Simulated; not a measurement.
# Ni2Cu2O6, r2SCAN: a self-consistent calculation at fixed positions

Program: an electronic-structure code (development build), plane waves with its own PAW datasets. The cell is a known structure type with other elements put in, at an estimated volume. It was generated, and needn't be a real material.

## Input

Lengths are in Å, energies in eV and positions fractional. Keys for the starting density, mixing and convergence are left out.

```yaml
crystal:
  lattice:
    - [4.871042, 0.0, 0.0]
    - [-2.435521, 4.218449, 0.0]
    - [0.0, 0.0, 4.163188]
  atoms:
    - { symbol: Ni, position: [0.0, 0.0, 0.0] }
    - { symbol: Ni, position: [0.0, 0.0, 0.5] }
    - { symbol: Cu, position: [0.3333, 0.6667, 0.75] }
    - { symbol: Cu, position: [0.6666, 0.3333, 0.25] }
    - { symbol: O, position: [0.1462, 0.8538, 0.25] }
    - { symbol: O, position: [0.2924, 0.1462, 0.75] }
    - { symbol: O, position: [0.1462, 0.2924, 0.25] }
    - { symbol: O, position: [0.8538, 0.1462, 0.75] }
    - { symbol: O, position: [0.7076, 0.8538, 0.25] }
    - { symbol: O, position: [0.8538, 0.7076, 0.75] }
kpoints:
  mp_grid: { grid: [4, 4, 4], shift: [0.0, 0.0, 0.5] }
magnetization:
  spin_polarized: false
scf:
  occupations: { method: cold, width: 0.0264 }
  lower_state_search: "off"
hamiltonian:
  pseudopotentials: { kind: paw }
  xc: r2scan
basis:
  ecutwfc: 500
```

## Result

- Free energy: -28342.4284 eV per cell, -2834.2428 eV per atom (its zero depends on the PAW datasets)
- Energy extrapolated to zero smearing: -28342.4283 eV per cell
- Valence electrons: 110
- k-points at the start of the run: 14
- Spin: not polarised

Electrons near each atom are the smooth valence density's integral over a sphere (radii in Å: Ni 1.38, Cu 1.40, O 0.95). The spheres may overlap, only waves up to 11 Å⁻¹ are summed, and the values aren't ionic charges.

| Atom | Electrons |
|---|---|
| Ni 1 | 24.27 |
| Ni 2 | 24.27 |
| Cu 3 | 17.90 |
| Cu 4 | 17.90 |
| O 5 | 6.04 |
| O 6 | 6.04 |
| O 7 | 6.04 |
| O 8 | 6.04 |
| O 9 | 6.04 |
| O 10 | 6.04 |

Long-wave Fourier components of the smooth valence density, as its integral over the cell times exp(-iG·r), in electrons:

| h k l | d, Å | Re | Im |
|---|---|---|---|
| 0 1 0 | 4.218 | 23.9 | 0.00 |
| 1 0 0 | 4.218 | 23.9 | -0.01 |
| 1 -1 0 | 4.218 | 23.9 | -0.01 |
| 0 1 1 | 2.963 | -19.4 | 0.00 |
| 0 1 -1 | 2.963 | 19.4 | 0.00 |
| 1 0 1 | 2.963 | 19.4 | 0.01 |
| 1 0 -1 | 2.963 | -19.4 | -0.01 |
| 1 -1 1 | 2.963 | -19.4 | -0.01 |
| 1 -1 -1 | 2.963 | 19.4 | 0.01 |
| 1 1 0 | 2.436 | 43.6 | 0.01 |
| 1 -2 0 | 2.436 | 43.6 | 0.01 |
| 2 -1 0 | 2.436 | 43.6 | 0.02 |
| 0 2 0 | 2.109 | 0.69 | 0.00 |
| 2 0 0 | 2.109 | 0.70 | -0.01 |

This state isn't known to be the ground state.
